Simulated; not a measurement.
# TbP, a composed functional: a self-consistent calculation at fixed positions

Program: an electronic-structure code (development build), plane waves with its own PAW datasets. The cell is strained, with displaced atoms. It was generated, and needn't be a real material.

## Input

Lengths are in Å, energies in eV and positions fractional. Keys for the starting density, mixing and convergence are left out.

```yaml
crystal:
  lattice:
    - [-0.018296, 2.767661, 2.88441]
    - [2.808421, -0.076223, 2.942338]
    - [2.755107, 2.772275, -0.022909]
  atoms:
    - { symbol: Tb, position: [0.970463, 0.000338, 0.058925], spin: 6.0 }
    - { symbol: P, position: [0.47431, 0.514076, 0.52175] }
kpoints:
  mp_grid: { grid: [6, 5, 6], shift: [0, 0, 0] }
magnetization:
  spin_polarized: true
scf:
  occupations: { method: gaussian, width: 0.1452 }
hamiltonian:
  pseudopotentials: { kind: paw }
  xc: { preset: r2scan0, exx: 0.382 }
basis:
  ecutwfc: 500
```

## Result

- Free energy: -10715.6502 eV per cell, -5357.8251 eV per atom (its zero depends on the PAW datasets)
- Energy extrapolated to zero smearing: -10715.6502 eV per cell
- Valence electrons: 24
- k-points at the start of the run: 92
- Spin: collinear
- Total spin moment of the cell: about 6.0 μB

Electrons near each atom are the smooth valence density's integral over a sphere (radii in Å: Tb 1.40, P 1.39). The spheres may overlap, only waves up to 11 Å⁻¹ are summed, and the values aren't ionic charges. The spin moments are the program's own, from other spheres that don't overlap.

| Atom | Electrons | Spin moment, μB |
|---|---|---|
| Tb 1 | 16.63 | 6.03 |
| P 2 | 4.73 | -0.09 |

Long-wave Fourier components of the smooth valence density, as its integral over the cell times exp(-iG·r), in electrons:

| h k l | d, Å | Re | Im |
|---|---|---|---|
| 0 1 0 | 3.351 | 10.0 | 0.19 |
| 0 0 1 | 3.266 | 9.14 | -4.12 |
| 1 0 0 | 3.263 | 9.77 | 1.89 |
| 1 1 1 | 3.232 | 9.70 | -2.12 |
| 1 1 0 | 2.924 | 12.8 | 2.17 |
| 1 0 1 | 2.807 | 12.2 | -1.92 |
| 0 1 1 | 2.790 | 11.6 | -4.25 |
| 0 1 -1 | 2.054 | 7.70 | 2.84 |
| 1 2 1 | 2.030 | 7.92 | -1.50 |
| 1 0 -1 | 2.007 | 6.76 | 4.11 |
| 1 -1 0 | 2.004 | 7.72 | 1.48 |
| 2 1 1 | 1.997 | 7.86 | 0.02 |
| 1 1 2 | 1.954 | 6.43 | -3.92 |
| 1 2 0 | 1.773 | 6.33 | 1.16 |

This state isn't known to be the ground state. A hybrid can settle in a wrong state on a partly filled d or f shell, so these values are doubtful.
